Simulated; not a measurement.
# KSnCl6, r2SCAN: a self-consistent calculation at fixed positions

Program: an electronic-structure code (development build), plane waves with its own PAW datasets. The cell is a crystal's, with a point defect. It was generated, and needn't be a real material.

## Input

Lengths are in Å, energies in eV and positions fractional. Keys for the starting density, mixing and convergence are left out.

```yaml
crystal:
  lattice:
    - [0.262014, 5.07643, 4.948128]
    - [5.237979, 0.05181, 5.158332]
    - [5.23094, 5.279594, 0.05885]
  atoms:
    - { symbol: K, position: [0.719042, 0.720755, 0.766596] }
    - { symbol: Sn, position: [0.994084, 0.995702, 0.009149] }
    - { symbol: Cl, position: [0.760307, 0.244045, 0.250711] }
    - { symbol: Cl, position: [0.260552, 0.741561, 0.223218] }
    - { symbol: Cl, position: [0.267343, 0.728291, 0.749092] }
    - { symbol: Cl, position: [0.760266, 0.21871, 0.772983] }
    - { symbol: Cl, position: [0.289872, 0.226644, 0.749222] }
    - { symbol: Cl, position: [0.756963, 0.742096, 0.273894] }
kpoints:
  mp_grid: { grid: [3, 3, 3], shift: [0.5, 0.5, 0.5] }
magnetization:
  spin_polarized: false
scf:
  occupations: { method: fermi_dirac, width: 0.0846 }
  lower_state_search: "off"
hamiltonian:
  pseudopotentials: { kind: paw }
  xc: r2scan
basis:
  ecutwfc: 500
```

## Result

- Free energy: -14091.4399 eV per cell, -1761.4300 eV per atom (its zero depends on the PAW datasets)
- Energy extrapolated to zero smearing: -14091.3543 eV per cell
- Valence electrons: 65
- k-points at the start of the run: 14
- Spin: not polarised

Electrons near each atom are the smooth valence density's integral over a sphere (radii in Å: K 1.40, Sn 1.40, Cl 1.28). The spheres may overlap, only waves up to 11 Å⁻¹ are summed, and the values aren't ionic charges.

| Atom | Electrons |
|---|---|
| K 1 | 7.78 |
| Sn 2 | 12.04 |
| Cl 3 | 6.13 |
| Cl 4 | 6.15 |
| Cl 5 | 6.08 |
| Cl 6 | 6.16 |
| Cl 7 | 6.09 |
| Cl 8 | 6.14 |

Long-wave Fourier components of the smooth valence density, as its integral over the cell times exp(-iG·r), in electrons:

| h k l | d, Å | Re | Im |
|---|---|---|---|
| 1 1 1 | 6.020 | 14.5 | -6.92 |
| 0 1 0 | 5.943 | 11.1 | 7.59 |
| 0 0 1 | 5.925 | 13.2 | 6.64 |
| 1 0 0 | 5.620 | 8.54 | 7.56 |
| 1 0 1 | 5.145 | 14.9 | -3.65 |
| 0 1 1 | 5.093 | 14.8 | -0.07 |
| 1 1 0 | 5.017 | 15.3 | -0.69 |
| 1 1 2 | 3.716 | 6.23 | -1.91 |
| 1 2 1 | 3.675 | 5.53 | 4.05 |
| 0 1 -1 | 3.650 | 6.33 | 0.74 |
| 2 1 1 | 3.536 | 5.85 | 4.52 |
| 1 -1 0 | 3.531 | 6.13 | 1.24 |
| 1 0 -1 | 3.481 | 5.87 | 3.27 |
| 1 2 2 | 3.152 | 9.48 | 4.96 |

This state isn't known to be the ground state.
